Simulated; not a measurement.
# Ru2As4, r2SCAN with spin-orbit coupling: a self-consistent calculation at fixed positions

Program: an electronic-structure code (development build), plane waves with its own PAW datasets. The cell is strained, with displaced atoms. It was generated, and needn't be a real material.

## Input

Lengths are in Å, energies in eV and positions fractional. Keys for the starting density, mixing and convergence are left out.

```yaml
crystal:
  lattice:
    - [5.493064, 0.165938, 0.006416]
    - [0.189035, 6.034627, -0.053752]
    - [0.003509, -0.025805, 2.837387]
  atoms:
    - { symbol: Ru, position: [0.995123, 0.988195, 0.961402], spin: 2, spin_axis: [0.00124, -0.00909, 0.99996] }
    - { symbol: Ru, position: [0.481576, 0.493419, 0.417647], spin: 2, spin_axis: [0.00124, -0.00909, 0.99996] }
    - { symbol: As, position: [0.149269, 0.339163, 0.93979] }
    - { symbol: As, position: [0.889244, 0.619301, 0.051931] }
    - { symbol: As, position: [0.646448, 0.130868, 0.447045] }
    - { symbol: As, position: [0.318186, 0.863895, 0.481079] }
kpoints:
  mp_grid: { grid: [4, 3, 6], shift: [0.5, 0.5, 0.0] }
magnetization:
  noncollinear: true
  spin_orbit: true
scf:
  occupations: { method: fermi_dirac }
hamiltonian:
  pseudopotentials: { kind: paw_fr }
  xc: r2scan
basis:
  ecutwfc: 500
```

## Result

- Free energy: -31215.2726 eV per cell, -5202.5454 eV per atom (its zero depends on the PAW datasets)
- Energy extrapolated to zero smearing: -31215.2639 eV per cell
- Valence electrons: 92
- k-points at the start of the run: 72
- Spin: spinor wavefunctions, with every site's spin moment under 0.01 μB

Electrons near each atom are the smooth valence density's integral over a sphere (radii in Å: Ru 1.40, As 1.40). The spheres may overlap, only waves up to 11 Å⁻¹ are summed, and the values aren't ionic charges.

| Atom | Electrons |
|---|---|
| Ru 1 | 15.80 |
| Ru 2 | 15.45 |
| As 3 | 14.66 |
| As 4 | 14.47 |
| As 5 | 14.44 |
| As 6 | 14.61 |

Long-wave Fourier components of the smooth valence density, as its integral over the cell times exp(-iG·r), in electrons:

| h k l | d, Å | Re | Im |
|---|---|---|---|
| 0 1 0 | 6.025 | 0.94 | -1.45 |
| 1 0 0 | 5.485 | 4.44 | -4.80 |
| 1 1 0 | 4.186 | 7.44 | 3.86 |
| 1 -1 0 | 3.937 | 3.72 | -2.51 |
| 0 2 0 | 3.013 | 13.4 | 1.26 |
| 0 0 1 | 2.837 | 0.38 | -6.20 |
| 2 0 0 | 2.743 | 7.57 | 0.87 |
| 1 2 0 | 2.712 | 27.7 | 3.73 |
| 0 1 -1 | 2.585 | -10.3 | -4.62 |
| 1 -2 0 | 2.575 | -28.3 | 3.28 |
| 2 1 0 | 2.556 | -29.6 | -3.84 |
| 0 1 1 | 2.549 | -4.12 | 2.78 |
| 1 0 1 | 2.523 | 40.3 | 9.07 |
| 1 0 -1 | 2.517 | 29.6 | -6.76 |

This state isn't known to be the ground state.
